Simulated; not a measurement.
# Sr4Cd4O2F4, r2SCAN: a self-consistent calculation at fixed positions

Program: an electronic-structure code (development build), plane waves with its own PAW datasets. The cell is a stack of two films. It was generated, and needn't be a real material.

## Input

Lengths are in Å, energies in eV and positions fractional. Keys for the starting density, mixing and convergence are left out.

```yaml
crystal:
  lattice:
    - [3.773693, -0.043732, 0.108313]
    - [0.891196, -3.347291, 0.006716]
    - [0.743785, 0.129232, 26.045855]
  atoms:
    - { symbol: Sr, position: [0.536316, 0.845515, 0.049041] }
    - { symbol: Sr, position: [0.547629, 0.830622, 0.254489] }
    - { symbol: Sr, position: [0.554903, 0.807979, 0.458255] }
    - { symbol: Sr, position: [0.535922, 0.827156, 0.668942] }
    - { symbol: Cd, position: [0.031766, 0.30462, 0.15658] }
    - { symbol: Cd, position: [0.046712, 0.318002, 0.360828] }
    - { symbol: Cd, position: [0.042357, 0.3187, 0.566484] }
    - { symbol: Cd, position: [0.025549, 0.338553, 0.771642] }
    - { symbol: O, position: [0.132463, 0.260503, 0.861142] }
    - { symbol: O, position: [0.480238, 0.628296, 0.942045] }
    - { symbol: F, position: [0.465771, 0.641037, 0.883187] }
    - { symbol: F, position: [0.814624, 0.9772, 0.962269] }
    - { symbol: F, position: [0.797991, 0.006217, 0.844729] }
    - { symbol: F, position: [0.161856, 0.291405, 0.927091] }
kpoints:
  mp_grid: { grid: [5, 5, 1], shift: [0.0, 0.5, 0.0] }
magnetization:
  spin_polarized: false
scf:
  occupations: { method: fermi_dirac, width: 0.0397 }
  lower_state_search: "off"
hamiltonian:
  pseudopotentials: { kind: paw }
  xc: r2scan
basis:
  ecutwfc: 500
```

## Result

- Free energy: -51651.5158 eV per cell, -3689.3940 eV per atom (its zero depends on the PAW datasets)
- Energy extrapolated to zero smearing: -51651.4971 eV per cell
- Valence electrons: 160
- k-points at the start of the run: 13
- Spin: not polarised

Electrons near each atom are the smooth valence density's integral over a sphere (radii in Å: Sr 1.40, Cd 1.40, O 0.95, F 0.96). The spheres may overlap, only waves up to 11 Å⁻¹ are summed, and the values aren't ionic charges.

| Atom | Electrons |
|---|---|
| Sr 1 | 7.98 |
| Sr 2 | 8.03 |
| Sr 3 | 8.02 |
| Sr 4 | 8.02 |
| Cd 5 | 18.67 |
| Cd 6 | 18.68 |
| Cd 7 | 18.65 |
| Cd 8 | 18.57 |
| O 9 | 5.21 |
| O 10 | 5.25 |
| F 11 | 6.56 |
| F 12 | 6.59 |
| F 13 | 6.55 |
| F 14 | 6.49 |

Long-wave Fourier components of the smooth valence density, as its integral over the cell times exp(-iG·r), in electrons:

| h k l | d, Å | Re | Im |
|---|---|---|---|
| 0 0 1 | 26.013 | 9.17 | 11.1 |
| 0 0 2 | 13.006 | -3.27 | 15.5 |
| 0 0 3 | 8.671 | -13.5 | 9.10 |
| 0 0 4 | 6.503 | -19.0 | -2.72 |
| 0 0 5 | 5.202 | 12.4 | 35.8 |
| 0 0 6 | 4.335 | -4.00 | -5.13 |
| 0 0 7 | 3.716 | -0.90 | -5.85 |
| 1 0 0 | 3.631 | 37.6 | -6.80 |
| 1 0 1 | 3.625 | -10.7 | 4.77 |
| 1 0 -1 | 3.568 | -9.60 | 2.51 |
| 1 0 2 | 3.551 | -13.6 | -0.09 |
| 1 0 -2 | 3.446 | -15.6 | 3.77 |
| 1 0 3 | 3.421 | -15.1 | -5.54 |
| 0 1 0 | 3.337 | -11.8 | -35.8 |

This state isn't known to be the ground state.
